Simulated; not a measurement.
# Cu2MnFeS4, PBE +U: a self-consistent calculation at fixed positions

Program: an electronic-structure code (development build), plane waves with its own PAW datasets. The cell is a known structure type with other elements put in, at an estimated volume. It was generated, and needn't be a real material.

## Input

Lengths are in Å, energies in eV and positions fractional. Keys for the starting density, mixing and convergence are left out.

```yaml
crystal:
  lattice:
    - [0.0, 5.256842, 0.0]
    - [5.256842, 0.0, 0.0]
    - [2.628421, 2.628421, -5.247749]
  atoms:
    - { symbol: Cu, position: [0.0, 0.0, 0.0], spin: 1.0 }
    - { symbol: Cu, position: [0.75, 0.25, 0.5], spin: 1.0 }
    - { symbol: Mn, position: [0.25, 0.75, 0.5], spin: 4.5 }
    - { symbol: Fe, position: [0.5, 0.5, 0.0], spin: 4.0 }
    - { symbol: S, position: [0.37161, 0.88441, 0.74358] }
    - { symbol: S, position: [0.11559, 0.11519, 0.25642] }
    - { symbol: S, position: [0.88481, 0.37201, 0.74358] }
    - { symbol: S, position: [0.62799, 0.62839, 0.25642] }
kpoints:
  mp_grid: { grid: [4, 4, 4], shift: [0.0, 0.0, 0.0] }
magnetization:
  spin_polarized: true
scf:
  occupations: { method: fermi_dirac }
hamiltonian:
  pseudopotentials: { kind: paw }
  xc: pbe
  hubbard:
    projectors: all-electron-ortho-atomic
    sites:
      - { species: Cu, l: d, u_eff: 5.44 }
      - { species: Fe, l: d, u_eff: 5.77 }
      - { species: Mn, l: d, u_eff: 3.9 }
    double_counting: amf
basis:
  ecutwfc: 420
```

## Result

- Free energy: -25245.0615 eV per cell, -3155.6327 eV per atom (its zero depends on the PAW datasets)
- Energy extrapolated to zero smearing: -25244.9965 eV per cell
- Valence electrons: 93
- k-points at the start of the run: 36 (the crystal's symmetry wasn't imposed)
- Spin: collinear
- Total spin moment of the cell: about 0.8 μB

Electrons near each atom are the smooth valence density's integral over a sphere (radii in Å: Cu 1.40, Mn 1.40, Fe 1.40, S 1.32). The spheres may overlap, only waves up to 11 Å⁻¹ are summed, and the values aren't ionic charges. The spin moments are the program's own, from other spheres that don't overlap.

| Atom | Electrons | Spin moment, μB |
|---|---|---|
| Cu 1 | 18.90 | -0.01 |
| Cu 2 | 18.89 | 0.00 |
| Mn 3 | 14.72 | 0.69 |
| Fe 4 | 15.48 | 0.01 |
| S 5 | 5.54 | -0.01 |
| S 6 | 5.54 | 0.02 |
| S 7 | 5.54 | 0.01 |
| S 8 | 5.54 | -0.02 |

Long-wave Fourier components of the smooth valence density, as its integral over the cell times exp(-iG·r), in electrons:

| h k l | d, Å | Re | Im |
|---|---|---|---|
| 0 0 1 | 5.248 | 0.23 | -0.02 |
| 0 1 0 | 4.700 | 3.71 | -4.21 |
| 0 1 1 | 4.700 | 3.70 | 4.21 |
| 1 0 0 | 4.700 | 3.71 | 4.20 |
| 1 0 1 | 4.700 | 3.71 | -4.21 |
| 1 1 1 | 3.717 | 1.04 | 0.00 |
| 1 -1 0 | 3.717 | 1.04 | 0.00 |
| 1 1 0 | 3.033 | 50.9 | -10.8 |
| 1 1 2 | 3.033 | 50.9 | 10.7 |
| 1 -1 1 | 3.033 | 50.9 | -10.7 |
| 1 -1 -1 | 3.033 | 50.9 | 10.7 |
| 0 1 2 | 2.913 | 2.92 | -4.19 |
| 0 1 -1 | 2.913 | 2.92 | 4.19 |
| 1 0 2 | 2.913 | 2.95 | 4.22 |

This state isn't known to be the ground state.
